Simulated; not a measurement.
# N12Cs2W2, PBEsol: a self-consistent calculation at fixed positions

Program: an electronic-structure code (development build), plane waves with its own PAW datasets. The cell is a known structure type with other elements put in, at an estimated volume. It was generated, and needn't be a real material.

## Input

Lengths are in Å, energies in eV and positions fractional. Keys for the starting density, mixing and convergence are left out.

```yaml
crystal:
  lattice:
    - [0.0, 5.10074572, 0.0]
    - [4.87622267, -2.55037336, 0.0]
    - [2.78542492, 2.55037336, -9.66659497]
  atoms:
    - { symbol: "N", position: [0.8013, 0.7644, 0.8964] }
    - { symbol: "N", position: [0.9333, 0.7356, 0.6036] }
    - { symbol: "N", position: [0.1987, 0.2356, 0.1036] }
    - { symbol: "N", position: [0.0667, 0.2644, 0.3964] }
    - { symbol: "N", position: [0.3606, 0.2305, 0.8413] }
    - { symbol: "N", position: [0.9714, 0.2695, 0.6587] }
    - { symbol: "N", position: [0.6394, 0.7695, 0.1587] }
    - { symbol: "N", position: [0.0286, 0.7305, 0.3413] }
    - { symbol: Cs, position: [0.3692, 0.75, 0.75] }
    - { symbol: Cs, position: [0.6308, 0.25, 0.25] }
    - { symbol: W, position: [0.0, 0.0, 0.0] }
    - { symbol: W, position: [0.0, 0.5, 0.5] }
    - { symbol: "N", position: [0.8348, 0.2283, 0.9597] }
    - { symbol: "N", position: [0.5662, 0.2717, 0.5403] }
    - { symbol: "N", position: [0.1652, 0.7717, 0.0403] }
    - { symbol: "N", position: [0.4338, 0.7283, 0.4597] }
kpoints:
  mp_grid: { grid: [4, 4, 2], shift: [0.0, 0.5, 0.0] }
magnetization:
  spin_polarized: false
scf:
  occupations: { method: fermi_dirac }
  lower_state_search: "off"
hamiltonian:
  pseudopotentials: { kind: paw }
  xc: pbesol
basis:
  ecutwfc: 420
```

## Result

- Free energy: -36188.0057 eV per cell, -2261.7504 eV per atom (its zero depends on the PAW datasets)
- Energy extrapolated to zero smearing: -36187.7402 eV per cell
- Valence electrons: 106
- k-points at the start of the run: 16
- Spin: not polarised

Electrons near each atom are the smooth valence density's integral over a sphere (radii in Å: N 1.02, Cs 1.40, W 1.40). The spheres may overlap, only waves up to 11 Å⁻¹ are summed, and the values aren't ionic charges.

| Atom | Electrons |
|---|---|
| N 1 | 4.49 |
| N 2 | 4.49 |
| N 3 | 4.49 |
| N 4 | 4.49 |
| N 5 | 4.49 |
| N 6 | 4.49 |
| N 7 | 4.49 |
| N 8 | 4.49 |
| Cs 9 | 6.73 |
| Cs 10 | 6.73 |
| W 11 | 14.37 |
| W 12 | 14.37 |
| N 13 | 4.50 |
| N 14 | 4.50 |
| N 15 | 4.50 |
| N 16 | 4.50 |

Long-wave Fourier components of the smooth valence density, as its integral over the cell times exp(-iG·r), in electrons:

| h k l | d, Å | Re | Im |
|---|---|---|---|
| 0 0 2 | 4.833 | 21.9 | 0.00 |
| 0 1 1 | 4.766 | 22.2 | 0.00 |
| 1 0 1 | 4.497 | 2.61 | 0.00 |
| 1 -1 0 | 4.497 | -2.61 | 0.00 |
| 1 0 0 | 4.243 | 22.0 | 0.00 |
| 1 -1 1 | 4.243 | 22.0 | 0.00 |
| 1 0 2 | 3.930 | 24.3 | 0.00 |
| 1 -1 -1 | 3.930 | 24.3 | 0.00 |
| 0 1 -1 | 3.821 | 23.7 | 0.00 |
| 1 0 -1 | 3.470 | -0.83 | 0.00 |
| 1 -1 2 | 3.470 | 0.82 | 0.00 |
| 1 0 3 | 3.140 | 0.80 | 0.00 |
| 1 -1 -2 | 3.140 | -0.80 | 0.00 |
| 0 1 3 | 3.083 | 19.2 | 0.00 |

This state isn't known to be the ground state.
